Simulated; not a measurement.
# CdMgC2O6, HSE06: a self-consistent calculation at fixed positions

Program: an electronic-structure code (development build), plane waves with its own PAW datasets. The cell is strained, with displaced atoms. It was generated, and needn't be a real material.

## Input

Lengths are in Å, energies in eV and positions fractional. Keys for the starting density, mixing and convergence are left out.

```yaml
crystal:
  lattice:
    - [2.25826, 4.124524, -0.07327]
    - [-2.415245, 4.215159, 0.096065]
    - [-0.132486, -2.765531, 5.219275]
  atoms:
    - { symbol: Cd, position: [0.005298, 0.989943, 0.99615] }
    - { symbol: Mg, position: [0.496538, 0.507292, 0.499409] }
    - { symbol: C, position: [0.246849, 0.245545, 0.731862] }
    - { symbol: C, position: [0.756747, 0.760844, 0.26996] }
    - { symbol: O, position: [0.762428, 0.761888, 0.835619] }
    - { symbol: O, position: [0.310236, 0.761499, 0.838399] }
    - { symbol: O, position: [0.764052, 0.308872, 0.833584] }
    - { symbol: O, position: [0.239903, 0.230152, 0.158599] }
    - { symbol: O, position: [0.682433, 0.240078, 0.164668] }
    - { symbol: O, position: [0.232938, 0.688218, 0.15798] }
kpoints:
  mp_grid: { grid: [3, 3, 2], shift: [0, 0, 0] }
magnetization:
  spin_polarized: false
scf:
  occupations: { method: gaussian, width: 0.0139 }
hamiltonian:
  pseudopotentials: { kind: paw }
  xc: hse06
basis:
  ecutwfc: 420
```

## Result

The hybrid ran on the mesh above. Its free energy and density were then corrected to a 5×5×4 mesh, by adding the change that a PBE run showed between the two meshes.

- Free energy: -14044.4080 eV per cell, -1404.4408 eV per atom (its zero depends on the PAW datasets)
- Valence electrons: 74
- k-points at the start of the run: 10
- Spin: not polarised

Electrons near each atom are the smooth valence density's integral over a sphere (radii in Å: Cd 1.40, Mg 1.40, C 1.06, O 0.95). The spheres may overlap, only waves up to 11 Å⁻¹ are summed, and the values aren't ionic charges.

| Atom | Electrons |
|---|---|
| Cd 1 | 22.87 |
| Mg 2 | 9.21 |
| C 3 | 2.71 |
| C 4 | 2.72 |
| O 5 | 5.70 |
| O 6 | 5.74 |
| O 7 | 5.75 |
| O 8 | 5.67 |
| O 9 | 5.63 |
| O 10 | 5.84 |

Long-wave Fourier components of the smooth valence density, as its integral over the cell times exp(-iG·r), in electrons:

| h k l | d, Å | Re | Im |
|---|---|---|---|
| 0 0 1 | 5.217 | 24.9 | 0.59 |
| 0 1 0 | 4.065 | 5.76 | 1.33 |
| 1 1 -1 | 4.024 | 5.50 | 0.32 |
| 1 0 0 | 3.825 | 5.29 | -0.74 |
| 1 1 0 | 3.684 | 25.5 | 0.55 |
| 1 0 -1 | 3.654 | 25.4 | -1.37 |
| 0 1 -1 | 3.562 | 25.1 | 0.54 |
| 0 1 1 | 2.939 | 14.8 | 0.76 |
| 1 1 -2 | 2.848 | 14.2 | -0.63 |
| 1 0 1 | 2.719 | 13.8 | -0.27 |
| 0 0 2 | 2.608 | 4.31 | 0.42 |
| 1 0 -2 | 2.541 | 14.0 | -1.81 |
| 1 1 1 | 2.507 | 13.6 | 0.89 |
| 1 2 -1 | 2.428 | 13.3 | 0.15 |

This state isn't known to be the ground state.
